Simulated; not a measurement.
# Ni2F4, PBE: a self-consistent calculation at fixed positions

Program: an electronic-structure code (development build), plane waves with its own PAW datasets. The cell is a known structure type with other elements put in, then strained and with its atoms displaced. It was generated, and needn't be a real material.

## Input

Lengths are in Å, energies in eV and positions fractional. Keys for the starting density, mixing and convergence are left out.

```yaml
crystal:
  lattice:
    - [4.813493, 0.053123, 0.047345]
    - [0.053123, 4.754508, 0.034083]
    - [0.032063, 0.023081, 3.274719]
  atoms:
    - { symbol: Ni, position: [0.040524, 0.960234, 0.087392] }
    - { symbol: Ni, position: [0.47597, 0.471631, 0.477782] }
    - { symbol: F, position: [0.32736, 0.305565, 0.010866] }
    - { symbol: F, position: [0.174641, 0.872082, 0.533896] }
    - { symbol: F, position: [0.706438, 0.690213, 0.081966] }
    - { symbol: F, position: [0.816377, 0.200867, 0.425777] }
kpoints:
  mp_grid: { grid: [4, 4, 6], shift: [0.5, 0.0, 0.5] }
magnetization:
  spin_polarized: false
scf:
  occupations: { method: fermi_dirac }
  lower_state_search: "off"
hamiltonian:
  pseudopotentials: { kind: paw }
  xc: pbe
total_charge: -1
basis:
  ecutwfc: 420
```

## Result

- Free energy: -14902.3445 eV per cell, -2483.7241 eV per atom (its zero depends on the PAW datasets)
- Energy extrapolated to zero smearing: -14902.2260 eV per cell
- Valence electrons: 65
- k-points at the start of the run: 48
- Spin: not polarised

Electrons near each atom are the smooth valence density's integral over a sphere (radii in Å: Ni 1.38, F 0.96). The spheres may overlap, only waves up to 11 Å⁻¹ are summed, and the values aren't ionic charges.

| Atom | Electrons |
|---|---|
| Ni 1 | 18.59 |
| Ni 2 | 17.69 |
| F 3 | 6.75 |
| F 4 | 6.87 |
| F 5 | 6.71 |
| F 6 | 6.74 |

Long-wave Fourier components of the smooth valence density, as its integral over the cell times exp(-iG·r), in electrons:

| h k l | d, Å | Re | Im |
|---|---|---|---|
| 1 0 0 | 4.812 | 0.44 | -5.60 |
| 0 1 0 | 4.753 | 1.57 | -0.47 |
| 1 1 0 | 3.419 | 30.6 | 3.03 |
| 1 -1 0 | 3.345 | 31.8 | -10.2 |
| 0 0 1 | 3.274 | -1.94 | -13.9 |
| 1 0 1 | 2.732 | 18.9 | -5.19 |
| 0 1 1 | 2.714 | 15.4 | 1.47 |
| 1 0 -1 | 2.683 | 12.3 | 3.52 |
| 0 1 -1 | 2.679 | 14.5 | 8.75 |
| 2 0 0 | 2.406 | 9.39 | -1.18 |
| 1 1 1 | 2.393 | -16.6 | -8.11 |
| 0 2 0 | 2.377 | 10.7 | 11.7 |
| 1 -1 1 | 2.344 | 9.25 | -12.5 |
| 1 1 -1 | 2.337 | -15.2 | 5.74 |

This state isn't known to be the ground state.
